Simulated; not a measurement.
# K2H2, PBE: a self-consistent calculation at fixed positions

Program: an electronic-structure code (development build), plane waves with its own PAW datasets. The cell is strained, with displaced atoms. It was generated, and needn't be a real material.

## Input

Lengths are in Å, energies in eV and positions fractional. Keys for the starting density, mixing and convergence are left out.

```yaml
crystal:
  lattice:
    - [-2.853981, 0.001761, 2.952162]
    - [2.862673, 0.028414, 2.960854]
    - [0.026654, 5.795041, 0.030175]
  atoms:
    - { symbol: K, position: [0.989004, 0.006707, 0.005307] }
    - { symbol: K, position: [0.52357, 0.538805, 0.498426] }
    - { symbol: H, position: [0.975159, 0.038861, 0.489199] }
    - { symbol: H, position: [0.497857, 0.527544, 0.004533] }
kpoints:
  mp_grid: { grid: [5, 5, 3], shift: [0.5, 0.0, 0.0] }
magnetization:
  spin_polarized: false
scf:
  occupations: { method: fermi_dirac }
  lower_state_search: "off"
hamiltonian:
  pseudopotentials: { kind: paw }
  xc: pbe
basis:
  ecutwfc: 420
```

## Result

- Free energy: -3108.0782 eV per cell, -777.0195 eV per atom (its zero depends on the PAW datasets)
- Energy extrapolated to zero smearing: -3108.0782 eV per cell
- Valence electrons: 20
- k-points at the start of the run: 38
- Spin: not polarised

Electrons near each atom are the smooth valence density's integral over a sphere (radii in Å: K 1.40, H 0.66). The spheres may overlap, only waves up to 11 Å⁻¹ are summed, and the values aren't ionic charges.

| Atom | Electrons |
|---|---|
| K 1 | 7.82 |
| K 2 | 7.82 |
| H 3 | 0.60 |
| H 4 | 0.60 |

Long-wave Fourier components of the smooth valence density, as its integral over the cell times exp(-iG·r), in electrons:

| h k l | d, Å | Re | Im |
|---|---|---|---|
| 0 0 1 | 5.795 | 0.00 | -0.43 |
| 0 1 0 | 4.116 | 0.17 | 1.19 |
| 1 0 0 | 4.104 | 0.04 | 1.51 |
| 0 1 1 | 3.378 | 9.14 | -1.36 |
| 1 0 1 | 3.350 | 9.20 | -0.75 |
| 1 0 -1 | 3.348 | 9.14 | -0.42 |
| 0 1 -1 | 3.334 | 9.07 | -1.02 |
| 1 1 0 | 2.956 | 11.3 | -1.98 |
| 0 0 2 | 2.897 | 11.4 | -0.17 |
| 1 -1 0 | 2.858 | 11.2 | 1.47 |
| 1 1 1 | 2.644 | 0.31 | 1.52 |
| 1 1 -1 | 2.623 | 0.34 | 2.00 |
| 1 -1 -1 | 2.573 | -0.01 | 0.17 |
| 1 -1 1 | 2.554 | 0.07 | -0.31 |

This state isn't known to be the ground state.
